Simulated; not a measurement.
# O4YbClBi2, PBE +U: a self-consistent calculation at fixed positions

Program: an electronic-structure code (development build), plane waves with its own PAW datasets. The cell is a known structure type with other elements put in, at an estimated volume. It was generated, and needn't be a real material.

## Input

Lengths are in Å, energies in eV and positions fractional. Keys for the starting density, mixing and convergence are left out.

```yaml
crystal:
  lattice:
    - [3.8708309, 0.0, 0.0]
    - [0.0, 3.8708309, 0.0]
    - [0.0, 0.0, 8.93469732]
  atoms:
    - { symbol: O, position: [0.5, 0.0, 0.846] }
    - { symbol: O, position: [0.0, 0.5, 0.846] }
    - { symbol: O, position: [0.5, 0.0, 0.154] }
    - { symbol: O, position: [0.0, 0.5, 0.154] }
    - { symbol: Yb, position: [0.0, 0.0, 0.0], spin: 0.27 }
    - { symbol: Cl, position: [0.0, 0.0, 0.5] }
    - { symbol: Bi, position: [0.5, 0.5, 0.7193] }
    - { symbol: Bi, position: [0.5, 0.5, 0.2807] }
kpoints:
  mp_grid: { grid: [5, 5, 2], shift: [0.5, 0.5, 0.5] }
magnetization:
  spin_polarized: true
scf:
  occupations: { method: fermi_dirac }
hamiltonian:
  pseudopotentials: { kind: paw }
  xc: pbe
  hubbard: { projectors: atomic, sites: [{ species: Yb, l: f, u_eff: 2.08 }] }
basis:
  ecutwfc: 420
```

## Result

- Free energy: -41941.8470 eV per cell, -5242.7309 eV per atom (its zero depends on the PAW datasets)
- Valence electrons: 85
- Spin: collinear
- Total spin moment of the cell: about -1.0 μB

Electrons near each atom are the smooth valence density's integral over a sphere (radii in Å: O 0.95, Yb 1.40, Cl 1.28, Bi 1.40). The spheres may overlap, only waves up to 11 Å⁻¹ are summed, and the values aren't ionic charges. The spin moments are the program's own, from other spheres that don't overlap.

| Atom | Electrons | Spin moment, μB |
|---|---|---|
| O 1 | 5.68 | -0.03 |
| O 2 | 5.68 | -0.03 |
| O 3 | 5.68 | -0.03 |
| O 4 | 5.68 | -0.03 |
| Yb 5 | 21.97 | -0.85 |
| Cl 6 | 6.19 | 0.00 |
| Bi 7 | 12.72 | 0.00 |
| Bi 8 | 12.72 | 0.00 |

Eigenvalues of the Hubbard occupation matrices (spin up; spin down):

- Yb 5 4f: 0.18 1.00 1.00 1.00 1.00 1.00 1.00; 1.00 1.00 1.00 1.00 1.00 1.00 1.00

Long-wave Fourier components of the smooth valence density, as its integral over the cell times exp(-iG·r), in electrons:

| h k l | d, Å | Re | Im |
|---|---|---|---|
| 0 0 1 | 8.935 | 24.2 | 0.00 |
| 0 0 2 | 4.467 | -2.70 | 0.00 |
| 0 1 0 | 3.871 | 3.80 | 0.00 |
| 1 0 0 | 3.871 | 3.80 | 0.00 |
| 0 1 1 | 3.552 | 17.1 | 0.00 |
| 0 1 -1 | 3.552 | 17.1 | 0.00 |
| 1 0 1 | 3.552 | 17.1 | 0.00 |
| 1 0 -1 | 3.552 | 17.1 | 0.00 |
| 0 0 3 | 2.978 | 3.80 | 0.00 |
| 0 1 2 | 2.925 | 33.6 | 0.00 |
| 0 1 -2 | 2.925 | 33.6 | 0.00 |
| 1 0 2 | 2.925 | 33.6 | 0.00 |
| 1 0 -2 | 2.925 | 33.6 | 0.00 |
| 1 1 0 | 2.737 | 15.6 | 0.00 |

This state isn't known to be the ground state.
